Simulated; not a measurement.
# GaAl3As4, PBE: a self-consistent calculation at fixed positions

Program: an electronic-structure code (development build), plane waves with its own PAW datasets. The cell is a crystal's, with a point defect. It was generated, and needn't be a real material.

## Input

Lengths are in Å, energies in eV and positions fractional. Keys for the starting density, mixing and convergence are left out.

```yaml
crystal:
  lattice:
    - [-2.892974, -0.071575, 2.761207]
    - [2.826147, -5.775811, 2.837531]
    - [3.010722, 5.817235, 2.735805]
  atoms:
    - { symbol: Ga, position: [0.991354, 0.983033, 0.00836] }
    - { symbol: Al, position: [0.017682, 0.512726, 0.484497] }
    - { symbol: Al, position: [0.489991, 0.024765, 0.497163] }
    - { symbol: Al, position: [0.448238, 0.523772, 0.982873] }
    - { symbol: As, position: [0.013363, 0.139746, 0.389481] }
    - { symbol: As, position: [0.002406, 0.604604, 0.876139] }
    - { symbol: As, position: [0.493577, 0.102965, 0.88382] }
    - { symbol: As, position: [0.498511, 0.631976, 0.383088] }
kpoints:
  mp_grid: { grid: [5, 3, 3], shift: [0.0, 0.0, 0.5] }
magnetization:
  spin_polarized: false
scf:
  occupations: { method: fermi_dirac }
  lower_state_search: "off"
hamiltonian:
  pseudopotentials: { kind: paw }
  xc: pbe
basis:
  ecutwfc: 420
```

## Result

- Free energy: -24821.7896 eV per cell, -3102.7237 eV per atom (its zero depends on the PAW datasets)
- Energy extrapolated to zero smearing: -24821.7890 eV per cell
- Valence electrons: 82
- k-points at the start of the run: 23
- Spin: not polarised

Electrons near each atom are the smooth valence density's integral over a sphere (radii in Å: Ga 1.40, Al 1.40, As 1.40). The spheres may overlap, only waves up to 11 Å⁻¹ are summed, and the values aren't ionic charges.

| Atom | Electrons |
|---|---|
| Ga 1 | 12.11 |
| Al 2 | 2.20 |
| Al 3 | 2.19 |
| Al 4 | 2.38 |
| As 5 | 14.34 |
| As 6 | 14.44 |
| As 7 | 14.13 |
| As 8 | 14.28 |

Long-wave Fourier components of the smooth valence density, as its integral over the cell times exp(-iG·r), in electrons:

| h k l | d, Å | Re | Im |
|---|---|---|---|
| 0 0 1 | 6.645 | 9.00 | 0.17 |
| 0 1 0 | 6.590 | 9.26 | 1.06 |
| 0 1 -1 | 5.794 | 10.4 | 2.31 |
| 0 1 1 | 4.031 | 9.35 | 1.38 |
| 1 0 0 | 3.993 | 9.22 | -1.79 |
| 1 0 -1 | 3.514 | 8.62 | 0.61 |
| 0 1 -2 | 3.495 | 10.0 | 1.52 |
| 0 2 -1 | 3.471 | 14.9 | -2.23 |
| 1 -1 0 | 3.442 | 6.58 | 2.16 |
| 1 1 0 | 3.388 | 4.98 | -2.03 |
| 1 1 -1 | 3.343 | 8.39 | 44.8 |
| 1 0 1 | 3.338 | 8.12 | 0.87 |
| 0 0 2 | 3.323 | 16.0 | 42.1 |
| 0 2 0 | 3.295 | 14.0 | -40.4 |

This state isn't known to be the ground state.
